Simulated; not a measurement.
# Ca2O2Br2, r2SCAN: a self-consistent calculation at fixed positions

Program: an electronic-structure code (development build), plane waves with its own PAW datasets. The cell is a known structure type with other elements put in, at an estimated volume. It was generated, and needn't be a real material.

## Input

Lengths are in Å, energies in eV and positions fractional. Keys for the starting density, mixing and convergence are left out.

```yaml
crystal:
  lattice:
    - [4.033375, 0.0, 0.0]
    - [0.0, 3.713857, 0.0]
    - [0.0, 0.0, 9.08388]
  atoms:
    - { symbol: Ca, position: [0.25, 0.75, 0.1108] }
    - { symbol: Ca, position: [0.75, 0.25, 0.8892] }
    - { symbol: O, position: [0.25, 0.25, 0.945] }
    - { symbol: O, position: [0.75, 0.75, 0.055] }
    - { symbol: Br, position: [0.25, 0.25, 0.328] }
    - { symbol: Br, position: [0.75, 0.75, 0.672] }
kpoints:
  mp_grid: { grid: [5, 5, 2], shift: [0.0, 0.5, 0.5] }
magnetization:
  spin_polarized: false
scf:
  occupations: { method: fermi_dirac }
  lower_state_search: "off"
hamiltonian:
  pseudopotentials: { kind: paw }
  xc: r2scan
basis:
  ecutwfc: 500
```

## Result

- Free energy: -10370.9030 eV per cell, -1728.4838 eV per atom (its zero depends on the PAW datasets)
- Energy extrapolated to zero smearing: -10370.7503 eV per cell
- Valence electrons: 46
- k-points at the start of the run: 9
- Spin: not polarised

Electrons near each atom are the smooth valence density's integral over a sphere (radii in Å: Ca 1.40, O 0.95, Br 1.40). The spheres may overlap, only waves up to 11 Å⁻¹ are summed, and the values aren't ionic charges.

| Atom | Electrons |
|---|---|
| Ca 1 | 8.91 |
| Ca 2 | 8.91 |
| O 3 | 5.62 |
| O 4 | 5.62 |
| Br 5 | 6.02 |
| Br 6 | 6.02 |

Long-wave Fourier components of the smooth valence density, as its integral over the cell times exp(-iG·r), in electrons:

| h k l | d, Å | Re | Im |
|---|---|---|---|
| 0 0 1 | 9.084 | 19.1 | 0.00 |
| 0 0 2 | 4.542 | 5.66 | 0.00 |
| 1 0 1 | 3.686 | -11.9 | 0.00 |
| 1 0 -1 | 3.686 | 11.9 | 0.00 |
| 0 1 1 | 3.438 | 5.07 | 0.00 |
| 0 1 -1 | 3.438 | -5.07 | 0.00 |
| 0 0 3 | 3.028 | 4.67 | 0.00 |
| 1 0 2 | 3.016 | -0.71 | 0.00 |
| 1 0 -2 | 3.016 | 0.71 | 0.00 |
| 0 1 2 | 2.875 | 20.7 | 0.00 |
| 0 1 -2 | 2.875 | -20.7 | 0.00 |
| 1 1 0 | 2.732 | -2.72 | 0.00 |
| 1 -1 0 | 2.732 | 2.72 | 0.00 |
| 1 1 1 | 2.616 | 1.96 | 0.00 |

This state isn't known to be the ground state.
